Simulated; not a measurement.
# Ge8Ho4Pt4, PBE: a self-consistent calculation at fixed positions

Program: an electronic-structure code (development build), plane waves with its own PAW datasets. The cell is strained, with displaced atoms. It was generated, and needn't be a real material.

## Input

Lengths are in Å, energies in eV and positions fractional. Keys for the starting density, mixing and convergence are left out.

```yaml
crystal:
  lattice:
    - [0.227223, 0.123008, 8.927944]
    - [4.289282, -0.038216, 0.112454]
    - [1.958754, 7.964894, -4.292613]
  atoms:
    - { symbol: Ge, position: [0.620992, 0.296369, 0.58164] }
    - { symbol: Ge, position: [0.084866, 0.823081, 0.43905] }
    - { symbol: Ge, position: [0.373448, 0.792234, 0.424565] }
    - { symbol: Ge, position: [0.92163, 0.233617, 0.585588] }
    - { symbol: Ge, position: [0.071393, 0.360244, 0.132844] }
    - { symbol: Ge, position: [0.922093, 0.608119, 0.837293] }
    - { symbol: Ho, position: [0.660557, 0.753584, 0.371317] }
    - { symbol: Ho, position: [0.317915, 0.186139, 0.630192] }
    - { symbol: Ho, position: [0.265164, 0.934304, 0.987065] }
    - { symbol: Ho, position: [0.746062, 0.985592, 0.996971] }
    - { symbol: Pt, position: [0.403635, 0.368767, 0.270621] }
    - { symbol: Pt, position: [0.093994, 0.686853, 0.714303] }
    - { symbol: Pt, position: [0.632028, 0.687236, 0.703967] }
    - { symbol: Pt, position: [0.934216, 0.313338, 0.287019] }
    - { symbol: Ge, position: [0.602256, 0.382161, 0.144163] }
    - { symbol: Ge, position: [0.460373, 0.570212, 0.83945] }
kpoints:
  mp_grid: { grid: [3, 4, 3], shift: [0.5, 0.0, 0.5] }
magnetization:
  spin_polarized: false
scf:
  occupations: { method: fermi_dirac }
  lower_state_search: "off"
hamiltonian:
  pseudopotentials: { kind: paw }
  xc: pbe
basis:
  ecutwfc: 420
```

## Result

- Free energy: -129728.4332 eV per cell, -8108.0271 eV per atom (its zero depends on the PAW datasets)
- Energy extrapolated to zero smearing: -129727.0680 eV per cell
- Valence electrons: 268
- k-points at the start of the run: 19
- Spin: not polarised

Electrons near each atom are the smooth valence density's integral over a sphere (radii in Å: Ge 1.40, Ho 1.40, Pt 1.40). The spheres may overlap, only waves up to 11 Å⁻¹ are summed, and the values aren't ionic charges.

| Atom | Electrons |
|---|---|
| Ge 1 | 13.61 |
| Ge 2 | 13.34 |
| Ge 3 | 13.18 |
| Ge 4 | 13.03 |
| Ge 5 | 13.24 |
| Ge 6 | 13.46 |
| Ho 7 | 19.16 |
| Ho 8 | 19.12 |
| Ho 9 | 18.95 |
| Ho 10 | 18.95 |
| Pt 11 | 17.20 |
| Pt 12 | 17.28 |
| Pt 13 | 17.57 |
| Pt 14 | 17.27 |
| Ge 15 | 13.21 |
| Ge 16 | 13.30 |

Long-wave Fourier components of the smooth valence density, as its integral over the cell times exp(-iG·r), in electrons:

| h k l | d, Å | Re | Im |
|---|---|---|---|
| 0 0 1 | 8.042 | -18.2 | 6.04 |
| 1 0 0 | 7.895 | -12.3 | 3.35 |
| 1 0 -1 | 7.705 | -0.01 | 0.21 |
| 1 0 1 | 4.654 | 9.37 | 5.10 |
| 1 0 -2 | 4.537 | 3.98 | 0.21 |
| 2 0 -1 | 4.458 | -22.7 | 9.84 |
| 0 1 0 | 4.160 | -16.1 | 6.48 |
| 0 1 1 | 4.121 | -21.2 | 2.17 |
| 0 0 2 | 4.021 | -6.59 | -4.95 |
| 2 0 0 | 3.947 | 6.55 | -8.82 |
| 1 1 0 | 3.943 | 4.26 | -16.9 |
| 2 0 -2 | 3.852 | -18.0 | -7.71 |
| 1 -1 -1 | 3.786 | -28.7 | 7.35 |
| 1 1 -1 | 3.547 | 5.60 | 16.4 |

This state isn't known to be the ground state.
